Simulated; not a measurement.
# HoZn, a composed functional: a self-consistent calculation at fixed positions

Program: an electronic-structure code (development build), plane waves with its own PAW datasets. The cell is a known structure type with other elements put in, at an estimated volume. It was generated, and needn't be a real material.

## Input

Lengths are in Å, energies in eV and positions fractional. Keys for the starting density, mixing and convergence are left out.

```yaml
crystal:
  lattice:
    - [0.0, 2.768605, 2.768605]
    - [2.768605, 0.0, 2.768605]
    - [2.768605, 2.768605, 0.0]
  atoms:
    - { symbol: Ho, position: [0.5, 0.5, 0.5], spin: 4.0 }
    - { symbol: Zn, position: [0.0, 0.0, 0.0] }
kpoints:
  mp_grid: { grid: [3, 3, 3], shift: [0, 0, 0] }
magnetization:
  spin_polarized: true
scf:
  occupations: { method: fermi_dirac }
hamiltonian:
  pseudopotentials: { kind: paw }
  xc:
    exchange: pbe
    correlation: pbe
    exx: { coeff: 0.295, omega: 0.101 }
basis:
  ecutwfc: 420
```

## Result

The hybrid ran on the mesh above. Its free energy and density were then corrected to a 6×6×6 mesh, by adding the change that a PBE run showed between the two meshes.

- Free energy: -14638.8671 eV per cell, -7319.4335 eV per atom (its zero depends on the PAW datasets)
- Valence electrons: 33
- Spin: collinear
- Total spin moment of the cell: about 4.3 μB

Electrons near each atom are the smooth valence density's integral over a sphere (radii in Å: Ho 1.40, Zn 1.40). The spheres may overlap, only waves up to 11 Å⁻¹ are summed, and the values aren't ionic charges. The spin moments are the program's own, from other spheres that don't overlap.

| Atom | Electrons | Spin moment, μB |
|---|---|---|
| Ho 1 | 18.79 | 4.07 |
| Zn 2 | 11.45 | -0.01 |

Long-wave Fourier components of the smooth valence density, as its integral over the cell times exp(-iG·r), in electrons:

| h k l | d, Å | Re | Im |
|---|---|---|---|
| 0 0 1 | 3.197 | -5.19 | 0.00 |
| 0 1 0 | 3.197 | -5.19 | 0.00 |
| 1 0 0 | 3.197 | -5.19 | 0.00 |
| 1 1 1 | 3.197 | -5.19 | 0.00 |
| 0 1 1 | 2.769 | 20.6 | 0.00 |
| 1 0 1 | 2.769 | 20.6 | 0.00 |
| 1 1 0 | 2.769 | 20.6 | 0.00 |
| 0 1 -1 | 1.958 | 15.4 | 0.00 |
| 1 0 -1 | 1.958 | 15.4 | 0.00 |
| 1 1 2 | 1.958 | 15.4 | 0.00 |
| 1 2 1 | 1.958 | 15.4 | 0.00 |
| 1 -1 0 | 1.958 | 15.4 | 0.00 |
| 2 1 1 | 1.958 | 15.4 | 0.00 |
| 0 1 2 | 1.669 | -1.78 | 0.00 |

This state isn't known to be the ground state. An open f shell has many self-consistent states, and a run often ends in a higher one.
